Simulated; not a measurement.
# PbSi3F8, r2SCAN with spin-orbit coupling: a self-consistent calculation at fixed positions

Program: an electronic-structure code (development build), plane waves with its own PAW datasets. The cell is a known structure type with other elements put in, at an estimated volume. It was generated, and needn't be a real material.

## Input

Lengths are in Å, energies in eV and positions fractional. Keys for the starting density, mixing and convergence are left out.

```yaml
crystal:
  lattice:
    - [0.0, 5.387058, 0.0]
    - [5.387058, 0.0, 0.0]
    - [2.693529, 2.693529, -5.369832]
  atoms:
    - { symbol: Pb, position: [0.0, 0.0, 0.0] }
    - { symbol: Si, position: [0.25, 0.75, 0.5] }
    - { symbol: Si, position: [0.75, 0.25, 0.5] }
    - { symbol: Si, position: [0.5, 0.5, 0.0] }
    - { symbol: F, position: [0.35021, 0.35021, 0.76618] }
    - { symbol: F, position: [0.35021, 0.88361, 0.76618] }
    - { symbol: F, position: [0.88361, 0.88361, 0.76618] }
    - { symbol: F, position: [0.88361, 0.35021, 0.76618] }
    - { symbol: F, position: [0.64979, 0.11639, 0.23382] }
    - { symbol: F, position: [0.64979, 0.64979, 0.23382] }
    - { symbol: F, position: [0.11639, 0.64979, 0.23382] }
    - { symbol: F, position: [0.11639, 0.11639, 0.23382] }
kpoints:
  mp_grid: { grid: [4, 4, 4], shift: [0.0, 0.0, 0.0] }
magnetization:
  noncollinear: true
  spin_orbit: true
scf:
  occupations: { method: cold, width: 0.0483 }
hamiltonian:
  pseudopotentials: { kind: paw_fr }
  xc: r2scan
basis:
  ecutwfc: 500
```

## Result

- Free energy: -20275.2034 eV per cell, -1689.6003 eV per atom (its zero depends on the PAW datasets)
- Energy extrapolated to zero smearing: -20275.2034 eV per cell
- Valence electrons: 82
- k-points at the start of the run: 13
- Spin: spinor wavefunctions, with every site's spin moment under 0.01 μB

Electrons near each atom are the smooth valence density's integral over a sphere (radii in Å: Pb 1.40, Si 1.40, F 0.96). The spheres may overlap, only waves up to 11 Å⁻¹ are summed, and the values aren't ionic charges.

| Atom | Electrons |
|---|---|
| Pb 1 | 12.41 |
| Si 2 | 2.52 |
| Si 3 | 2.52 |
| Si 4 | 2.51 |
| F 5 | 6.74 |
| F 6 | 6.74 |
| F 7 | 6.74 |
| F 8 | 6.74 |
| F 9 | 6.74 |
| F 10 | 6.74 |
| F 11 | 6.74 |
| F 12 | 6.74 |

Long-wave Fourier components of the smooth valence density, as its integral over the cell times exp(-iG·r), in electrons:

| h k l | d, Å | Re | Im |
|---|---|---|---|
| 0 0 1 | 5.370 | 14.0 | 0.00 |
| 0 1 0 | 4.815 | 12.4 | 0.00 |
| 0 1 1 | 4.815 | 12.4 | 0.00 |
| 1 0 0 | 4.815 | 12.4 | 0.00 |
| 1 0 1 | 4.815 | 12.4 | 0.00 |
| 1 1 1 | 3.809 | 8.17 | 0.00 |
| 1 -1 0 | 3.809 | 8.17 | 0.00 |
| 1 1 0 | 3.107 | 10.9 | 0.00 |
| 1 1 2 | 3.107 | 10.9 | 0.00 |
| 1 -1 1 | 3.107 | 10.9 | 0.00 |
| 1 -1 -1 | 3.107 | 10.9 | 0.00 |
| 0 1 2 | 2.982 | 3.89 | 0.00 |
| 0 1 -1 | 2.982 | 3.89 | 0.00 |
| 1 0 2 | 2.982 | 3.89 | 0.00 |

This state isn't known to be the ground state.
